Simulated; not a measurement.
# CaTl2As2, r2SCAN: a self-consistent calculation at fixed positions

Program: an electronic-structure code (development build), plane waves with its own PAW datasets. The cell is a known structure type with other elements put in, then strained and with its atoms displaced. It was generated, and needn't be a real material.

## Input

Lengths are in Å, energies in eV and positions fractional. Keys for the starting density, mixing and convergence are left out.

```yaml
crystal:
  lattice:
    - [2.440056, 4.201461, -0.004153]
    - [-2.411477, 4.184961, 0.025478]
    - [-0.048679, 0.020227, 7.837431]
  atoms:
    - { symbol: Ca, position: [0.016984, 0.983193, 0.005229] }
    - { symbol: Tl, position: [0.318687, 0.348283, 0.628057] }
    - { symbol: Tl, position: [0.675208, 0.666811, 0.373206] }
    - { symbol: As, position: [0.319513, 0.331414, 0.255321] }
    - { symbol: As, position: [0.670319, 0.663767, 0.750355] }
kpoints:
  mp_grid: { grid: [4, 4, 3], shift: [0.5, 0.0, 0.0] }
magnetization:
  spin_polarized: false
scf:
  occupations: { method: fermi_dirac }
  lower_state_search: "off"
hamiltonian:
  pseudopotentials: { kind: paw }
  xc: r2scan
basis:
  ecutwfc: 500
```

## Result

- Free energy: -34469.3399 eV per cell, -6893.8680 eV per atom (its zero depends on the PAW datasets)
- Energy extrapolated to zero smearing: -34469.3034 eV per cell
- Valence electrons: 66
- k-points at the start of the run: 24
- Spin: not polarised

Electrons near each atom are the smooth valence density's integral over a sphere (radii in Å: Ca 1.40, Tl 1.40, As 1.40). The spheres may overlap, only waves up to 11 Å⁻¹ are summed, and the values aren't ionic charges.

| Atom | Electrons |
|---|---|
| Ca 1 | 8.21 |
| Tl 2 | 11.26 |
| Tl 3 | 11.27 |
| As 4 | 13.93 |
| As 5 | 13.92 |

Long-wave Fourier components of the smooth valence density, as its integral over the cell times exp(-iG·r), in electrons:

| h k l | d, Å | Re | Im |
|---|---|---|---|
| 0 0 1 | 7.837 | -7.91 | -0.21 |
| 1 0 0 | 4.212 | -12.1 | -1.25 |
| 1 1 0 | 4.193 | -15.8 | -0.37 |
| 0 1 0 | 4.187 | -15.1 | 1.01 |
| 0 0 2 | 3.918 | -17.4 | 0.40 |
| 1 0 -1 | 3.723 | 21.2 | 0.41 |
| 0 1 1 | 3.713 | 3.28 | -0.31 |
| 1 1 1 | 3.705 | 21.5 | 0.48 |
| 1 0 1 | 3.697 | 2.07 | -0.95 |
| 1 1 -1 | 3.689 | 3.84 | -1.42 |
| 0 1 -1 | 3.673 | 22.2 | 1.69 |
| 1 0 -2 | 2.881 | 25.8 | 0.69 |
| 0 1 2 | 2.880 | 4.74 | 0.62 |
| 1 1 2 | 2.870 | 26.9 | -0.66 |

This state isn't known to be the ground state.
